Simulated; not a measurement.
# Co4Sc4, r2SCAN: a self-consistent calculation at fixed positions

Program: an electronic-structure code (development build), plane waves with its own PAW datasets. The cell is strained, with displaced atoms. It was generated, and needn't be a real material.

## Input

Lengths are in Å, energies in eV and positions fractional. Keys for the starting density, mixing and convergence are left out.

```yaml
crystal:
  lattice:
    - [3.047215, -0.064078, -3.060637]
    - [-0.049269, 6.191832, 0.078886]
    - [3.072286, 0.014809, 3.085708]
  atoms:
    - { symbol: Co, position: [0.022583, 0.005011, 0.047045] }
    - { symbol: Co, position: [0.012816, 0.531674, 0.978707] }
    - { symbol: Co, position: [0.474191, 0.987495, 0.502269] }
    - { symbol: Co, position: [0.423783, 0.494324, 0.562957] }
    - { symbol: Sc, position: [0.008107, 0.23191, 0.475251] }
    - { symbol: Sc, position: [0.968817, 0.757686, 0.462747] }
    - { symbol: Sc, position: [0.522854, 0.262982, 0.043434] }
    - { symbol: Sc, position: [0.48537, 0.758367, 0.982552] }
kpoints:
  mp_grid: { grid: [4, 3, 4], shift: [0.5, 0.5, 0.5] }
magnetization:
  spin_polarized: false
scf:
  occupations: { method: gaussian, width: 0.2576 }
  lower_state_search: "off"
hamiltonian:
  pseudopotentials: { kind: paw }
  xc: r2scan
basis:
  ecutwfc: 500
```

## Result

- Free energy: -29088.8954 eV per cell, -3636.1119 eV per atom (its zero depends on the PAW datasets)
- Energy extrapolated to zero smearing: -29088.8256 eV per cell
- Valence electrons: 112
- k-points at the start of the run: 24
- Spin: not polarised

Electrons near each atom are the smooth valence density's integral over a sphere (radii in Å: Co 1.39, Sc 1.40). The spheres may overlap, only waves up to 11 Å⁻¹ are summed, and the values aren't ionic charges.

| Atom | Electrons |
|---|---|
| Co 1 | 16.94 |
| Co 2 | 16.85 |
| Co 3 | 16.86 |
| Co 4 | 16.85 |
| Sc 5 | 9.92 |
| Sc 6 | 9.97 |
| Sc 7 | 9.80 |
| Sc 8 | 9.95 |

Long-wave Fourier components of the smooth valence density, as its integral over the cell times exp(-iG·r), in electrons:

| h k l | d, Å | Re | Im |
|---|---|---|---|
| 0 1 0 | 6.190 | 1.52 | 3.39 |
| 0 0 1 | 4.354 | 0.33 | -0.96 |
| 1 0 0 | 4.317 | 1.62 | -10.8 |
| 1 -1 0 | 3.591 | 0.20 | 1.67 |
| 0 1 1 | 3.573 | -5.07 | -8.96 |
| 0 1 -1 | 3.550 | -0.10 | 12.9 |
| 1 1 0 | 3.493 | 0.23 | 4.63 |
| 0 2 0 | 3.095 | 24.6 | -1.99 |
| 1 0 -1 | 3.072 | 20.3 | 12.3 |
| 1 0 1 | 3.059 | 25.2 | -3.89 |
| 1 -1 -1 | 2.780 | 2.89 | -4.96 |
| 1 -1 1 | 2.760 | -6.78 | -8.05 |
| 1 1 1 | 2.725 | 3.11 | -2.81 |
| 1 1 -1 | 2.724 | 4.57 | -0.17 |

This state isn't known to be the ground state.
